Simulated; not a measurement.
# Ni2CuMnErSb, r2SCAN: a self-consistent calculation at fixed positions

Program: an electronic-structure code (development build), plane waves with its own PAW datasets. The cell is a stack of two films. It was generated, and needn't be a real material.

## Input

Lengths are in Å, energies in eV and positions fractional. Keys for the starting density, mixing and convergence are left out.

```yaml
crystal:
  lattice:
    - [4.126511, -0.021939, 0.01915]
    - [2.082255, -3.577132, -0.020428]
    - [0.034611, 0.062617, 7.432028]
  atoms:
    - { symbol: Ni, position: [0.558268, 0.893899, 0.047604] }
    - { symbol: Cu, position: [0.920799, 0.244654, 0.15586] }
    - { symbol: Mn, position: [0.531767, 0.944949, 0.351948] }
    - { symbol: Ni, position: [0.229678, 0.55639, 0.246223] }
    - { symbol: Er, position: [0.000943, 0.651192, 0.597489] }
    - { symbol: Sb, position: [0.656339, 0.365121, 0.848329] }
kpoints:
  mp_grid: { grid: [5, 5, 3], shift: [0.5, 0.0, 0.5] }
magnetization:
  spin_polarized: false
scf:
  occupations: { method: fermi_dirac, width: 0.0692 }
  lower_state_search: standard
hamiltonian:
  pseudopotentials: { kind: paw }
  xc: r2scan
basis:
  ecutwfc: 500
```

## Result

- Free energy: -40818.8789 eV per cell, -6803.1465 eV per atom (its zero depends on the PAW datasets)
- Energy extrapolated to zero smearing: -40818.7346 eV per cell
- Valence electrons: 107
- k-points at the start of the run: 38
- Spin: not polarised

Electrons near each atom are the smooth valence density's integral over a sphere (radii in Å: Ni 1.38, Cu 1.40, Mn 1.40, Er 1.40, Sb 1.40). The spheres may overlap, only waves up to 11 Å⁻¹ are summed, and the values aren't ionic charges.

| Atom | Electrons |
|---|---|
| Ni 1 | 17.76 |
| Cu 2 | 18.82 |
| Mn 3 | 14.59 |
| Ni 4 | 17.72 |
| Er 5 | 20.12 |
| Sb 6 | 13.31 |

Long-wave Fourier components of the smooth valence density, as its integral over the cell times exp(-iG·r), in electrons:

| h k l | d, Å | Re | Im |
|---|---|---|---|
| 0 0 1 | 7.431 | 9.77 | -25.7 |
| 0 0 2 | 3.716 | -9.79 | -18.1 |
| 1 1 0 | 3.588 | -13.4 | 6.60 |
| 0 1 0 | 3.566 | -7.01 | 7.90 |
| 1 0 0 | 3.555 | 1.16 | 8.74 |
| 0 1 -1 | 3.236 | 11.5 | -7.51 |
| 1 1 -1 | 3.232 | 16.1 | -26.6 |
| 1 1 1 | 3.231 | 4.80 | -15.2 |
| 1 0 1 | 3.228 | -25.4 | 15.9 |
| 0 1 1 | 3.194 | 4.68 | -25.0 |
| 1 0 -1 | 3.186 | -3.10 | 7.65 |
| 0 1 -2 | 2.595 | 11.9 | 6.58 |
| 1 0 2 | 2.590 | -7.26 | -18.5 |
| 1 1 -2 | 2.582 | -17.7 | -12.3 |

This state isn't known to be the ground state.
